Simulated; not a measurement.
# IrAl4, a composed functional: a self-consistent calculation at fixed positions

Program: an electronic-structure code (development build), plane waves with its own PAW datasets. The system is an isolated atom, molecule or cluster in a periodic box.

## Input

Lengths are in Å, energies in eV and positions fractional. Keys for the starting density, mixing and convergence are left out.

```yaml
crystal:
  lattice:
    - [15.661695, 0.0, 0.0]
    - [0.0, 15.661695, 0.0]
    - [0.0, 0.0, 15.661695]
  atoms:
    - { symbol: Ir, position: [0.5, 0.5, 0.5] }
    - { symbol: Al, position: [0.5, 0.62723433, 0.416213251] }
    - { symbol: Al, position: [0.37276567, 0.5, 0.416213251] }
    - { symbol: Al, position: [0.5, 0.37276567, 0.416213251] }
    - { symbol: Al, position: [0.5, 0.62723433, 0.583786749] }
kpoints:
  mp_grid: { grid: [1, 1, 1], shift: [0.0, 0.0, 0.0] }
magnetization:
  spin_polarized: false
scf:
  occupations: { method: fermi_dirac }
  lower_state_search: "off"
hamiltonian:
  pseudopotentials: { kind: paw }
  xc: { exchange: r2scan, correlation: pbe }
basis:
  ecutwfc: 500
```

## Result

- Free energy: -14099.4748 eV per cell, -2819.8950 eV per atom (its zero depends on the PAW datasets)
- Energy extrapolated to zero smearing: -14099.3654 eV per cell
- Valence electrons: 29
- k-points at the start of the run: 1
- Spin: not polarised

Electrons near each atom are the smooth valence density's integral over a sphere (radii in Å: Ir 1.40, Al 1.40). The spheres may overlap, only waves up to 11 Å⁻¹ are summed, and the values aren't ionic charges.

| Atom | Electrons |
|---|---|
| Ir 1 | 16.15 |
| Al 2 | 1.95 |
| Al 3 | 1.90 |
| Al 4 | 1.84 |
| Al 5 | 1.88 |

Long-wave Fourier components of the smooth valence density, as its integral over the cell times exp(-iG·r), in electrons:

| h k l | d, Å | Re | Im |
|---|---|---|---|
| 0 0 1 | 15.662 | -26.4 | -2.82 |
| 0 1 0 | 15.662 | -25.4 | 2.02 |
| 1 0 0 | 15.662 | -27.0 | -2.01 |
| 0 1 1 | 11.075 | 22.5 | 0.60 |
| 0 1 -1 | 11.075 | 24.3 | -3.86 |
| 1 0 1 | 11.075 | 23.8 | 3.83 |
| 1 0 -1 | 11.075 | 25.7 | -0.61 |
| 1 1 0 | 11.075 | 23.7 | -0.02 |
| 1 -1 0 | 11.075 | 23.7 | 3.79 |
| 1 1 1 | 9.042 | -20.3 | -1.68 |
| 1 1 -1 | 9.042 | -23.7 | 1.74 |
| 1 -1 1 | 9.042 | -21.9 | -4.75 |
| 1 -1 -1 | 9.042 | -22.0 | -1.37 |
| 0 0 2 | 7.831 | 20.3 | 4.04 |

This state isn't known to be the ground state.
